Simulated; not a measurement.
# S2Ti2, r2SCAN with spin-orbit coupling: a self-consistent calculation at fixed positions

Program: an electronic-structure code (development build), plane waves with its own PAW datasets. The cell is a known structure type with other elements put in, then strained and with its atoms displaced. It was generated, and needn't be a real material.

## Input

Lengths are in Å, energies in eV and positions fractional. Keys for the starting density, mixing and convergence are left out.

```yaml
crystal:
  lattice:
    - [1.669627, 3.014047, -0.061653]
    - [-1.684094, 3.0224, -0.00305]
    - [-0.098273, -0.062644, 5.79182]
  atoms:
    - { symbol: S, position: [0.072195, 0.976103, 0.994139] }
    - { symbol: S, position: [0.986662, 0.991658, 0.547295] }
    - { symbol: Ti, position: [0.360653, 0.334467, 0.233221], spin: 1, spin_axis: [-0.01696, -0.01081, 0.9998] }
    - { symbol: Ti, position: [0.689259, 0.671578, 0.718782], spin: -1, spin_axis: [-0.01696, -0.01081, 0.9998] }
kpoints:
  mp_grid: { grid: [6, 6, 3], shift: [0.0, 0.0, 0.0] }
magnetization:
  noncollinear: true
  spin_orbit: true
scf:
  occupations: { method: fermi_dirac, width: 0.0453 }
hamiltonian:
  pseudopotentials: { kind: paw_fr }
  xc: r2scan
basis:
  ecutwfc: 500
```

## Result

- Free energy: -6822.1551 eV per cell, -1705.5388 eV per atom (its zero depends on the PAW datasets)
- Energy extrapolated to zero smearing: -6822.1455 eV per cell
- Valence electrons: 36
- k-points at the start of the run: 108
- Spin: spinor wavefunctions, with every site's spin moment under 0.01 μB

Electrons near each atom are the smooth valence density's integral over a sphere (radii in Å: S 1.32, Ti 1.40). The spheres may overlap, only waves up to 11 Å⁻¹ are summed, and the values aren't ionic charges.

| Atom | Electrons |
|---|---|
| S 1 | 5.76 |
| S 2 | 5.98 |
| Ti 3 | 11.02 |
| Ti 4 | 11.61 |

Long-wave Fourier components of the smooth valence density, as the integral over the cell of the density times exp(-iG·r), in electrons:

| h k l | d, Å | Re | Im |
|---|---|---|---|
| 0 0 1 | 5.788 | -0.72 | 1.45 |
| 1 1 0 | 3.018 | -1.97 | 0.79 |
| 0 1 0 | 2.937 | -1.95 | 0.75 |
| 1 0 0 | 2.924 | -2.46 | 0.32 |
| 0 0 2 | 2.894 | -9.02 | -5.57 |
| 1 1 -1 | 2.700 | -10.6 | 2.01 |
| 1 0 -1 | 2.653 | 10.9 | -5.36 |
| 1 1 1 | 2.652 | 11.6 | -0.52 |
| 0 1 1 | 2.640 | -11.0 | -0.62 |
| 0 1 -1 | 2.599 | 11.4 | -2.45 |
| 1 0 1 | 2.568 | -10.7 | -0.45 |
| 1 1 -2 | 2.112 | 7.05 | -2.44 |
| 1 0 -2 | 2.100 | 5.72 | -1.77 |
| 0 1 2 | 2.082 | 7.40 | 1.29 |

This state isn't known to be the ground state.
